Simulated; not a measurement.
# O3PbTi, PBE0: a self-consistent calculation at fixed positions

Program: an electronic-structure code (development build), plane waves with its own PAW datasets. The cell is strained, with displaced atoms. It was generated, and needn't be a real material.

## Input

Lengths are in Å, energies in eV and positions fractional. Keys for the starting density, mixing and convergence are left out.

```yaml
crystal:
  lattice:
    - [3.85016044, -0.00256465, 0.0153606]
    - [-0.00256465, 3.86003616, -0.01028927]
    - [0.01626912, -0.01089783, 4.06630386]
  atoms:
    - { symbol: O, position: [0.51299304, 0.98999499, 0.61009128] }
    - { symbol: O, position: [0.00947733, 0.50284805, 0.62235221] }
    - { symbol: O, position: [0.49925523, 0.50346582, 0.14043062] }
    - { symbol: Pb, position: [0.98790779, 0.00143809, 0.99374652] }
    - { symbol: Ti, position: [0.49544903, 0.49916021, 0.53843059] }
kpoints:
  mp_grid: { grid: [3, 3, 3], shift: [0, 0, 0] }
magnetization:
  spin_polarized: false
scf:
  occupations: { method: fermi_dirac }
hamiltonian:
  pseudopotentials: { kind: paw }
  xc: pbe0
basis:
  ecutwfc: 420
```

## Result

The hybrid ran on the mesh above. Its free energy and density were then corrected to a 5×5×5 mesh, by adding the change that a PBE run showed between the two meshes.

- Free energy: -16112.0275 eV per cell, -3222.4055 eV per atom (its zero depends on the PAW datasets)
- Valence electrons: 44
- k-points at the start of the run: 14
- Spin: not polarised

Electrons near each atom are the smooth valence density's integral over a sphere (radii in Å: O 0.95, Pb 1.40, Ti 1.40). The spheres may overlap, only waves up to 11 Å⁻¹ are summed, and the values aren't ionic charges.

| Atom | Electrons |
|---|---|
| O 1 | 5.79 |
| O 2 | 5.79 |
| O 3 | 5.87 |
| Pb 4 | 11.87 |
| Ti 5 | 12.73 |

Long-wave Fourier components of the smooth valence density, as the integral over the cell of the density times exp(-iG·r), in electrons:

| h k l | d, Å | Re | Im |
|---|---|---|---|
| 0 0 1 | 4.066 | -3.40 | 5.31 |
| 0 1 0 | 3.860 | -4.32 | 0.40 |
| 1 0 0 | 3.850 | -4.33 | 0.53 |
| 0 1 -1 | 2.807 | 10.7 | -1.96 |
| 1 0 1 | 2.807 | 11.0 | 2.84 |
| 0 1 1 | 2.792 | 10.4 | 1.47 |
| 1 0 -1 | 2.785 | 11.0 | -1.61 |
| 1 -1 0 | 2.728 | 9.10 | 1.64 |
| 1 1 0 | 2.724 | 9.06 | 1.00 |
| 1 -1 1 | 2.275 | 7.08 | -6.22 |
| 1 1 1 | 2.265 | 7.14 | -6.20 |
| 1 1 -1 | 2.261 | 7.81 | 5.93 |
| 1 -1 -1 | 2.255 | 7.83 | 5.89 |
| 0 0 2 | 2.033 | 8.71 | -11.2 |

This state isn't known to be the ground state.
